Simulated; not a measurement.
# NiH6, PBE: a self-consistent calculation at fixed positions

Program: an electronic-structure code (development build), plane waves with its own PAW datasets. The system is an isolated atom, molecule or cluster in a periodic box.

## Input

Lengths are in Å, energies in eV and positions fractional. Keys for the starting density, mixing and convergence are left out.

```yaml
crystal:
  lattice:
    - [13.142659, 0.0, 0.0]
    - [0.0, 13.555717, 0.0]
    - [0.0, 0.0, 13.177081]
  atoms:
    - { symbol: Ni, position: [0.502526689, 0.50015017, 0.500038103] }
    - { symbol: H, position: [0.433821202, 0.516864303, 0.597356625] }
    - { symbol: H, position: [0.539187084, 0.608603201, 0.501186573] }
    - { symbol: H, position: [0.566462967, 0.477735626, 0.402643375] }
    - { symbol: H, position: [0.463279554, 0.391396799, 0.507155179] }
    - { symbol: H, position: [0.40369793, 0.530219668, 0.428891294] }
    - { symbol: H, position: [0.59630207, 0.467549581, 0.571579136] }
kpoints:
  mp_grid: { grid: [1, 1, 1], shift: [0.0, 0.0, 0.0] }
magnetization:
  spin_polarized: false
scf:
  occupations: { method: gaussian, width: 0.0301 }
  lower_state_search: "off"
hamiltonian:
  pseudopotentials: { kind: paw }
  xc: pbe
basis:
  ecutwfc: 420
```

## Result

- Free energy: -5926.9830 eV per cell, -846.7119 eV per atom (its zero depends on the PAW datasets)
- Energy extrapolated to zero smearing: -5926.9637 eV per cell
- Valence electrons: 24
- k-points at the start of the run: 1
- Spin: not polarised

Electrons near each atom are the smooth valence density's integral over a sphere (radii in Å: Ni 1.38, H 0.66). The spheres may overlap, only waves up to 11 Å⁻¹ are summed, and the values aren't ionic charges.

| Atom | Electrons |
|---|---|
| Ni 1 | 18.21 |
| H 2 | 0.56 |
| H 3 | 0.58 |
| H 4 | 0.58 |
| H 5 | 0.57 |
| H 6 | 0.54 |
| H 7 | 0.55 |

Long-wave Fourier components of the smooth valence density, as its integral over the cell times exp(-iG·r), in electrons:

| h k l | d, Å | Re | Im |
|---|---|---|---|
| 0 1 0 | 13.556 | -23.1 | -0.03 |
| 0 0 1 | 13.177 | -23.0 | 0.06 |
| 1 0 0 | 13.143 | -22.9 | 0.29 |
| 0 1 1 | 9.449 | 22.2 | -0.03 |
| 0 1 -1 | 9.449 | 22.0 | 0.07 |
| 1 1 0 | 9.436 | 22.1 | -0.26 |
| 1 -1 0 | 9.436 | 22.1 | -0.31 |
| 1 0 1 | 9.305 | 22.0 | -0.34 |
| 1 0 -1 | 9.305 | 22.0 | -0.23 |
| 1 1 1 | 7.672 | -21.3 | 0.29 |
| 1 1 -1 | 7.672 | -21.1 | 0.22 |
| 1 -1 1 | 7.672 | -21.2 | 0.35 |
| 1 -1 -1 | 7.672 | -21.3 | 0.24 |
| 0 2 0 | 6.778 | 20.7 | 0.05 |

This state isn't known to be the ground state.
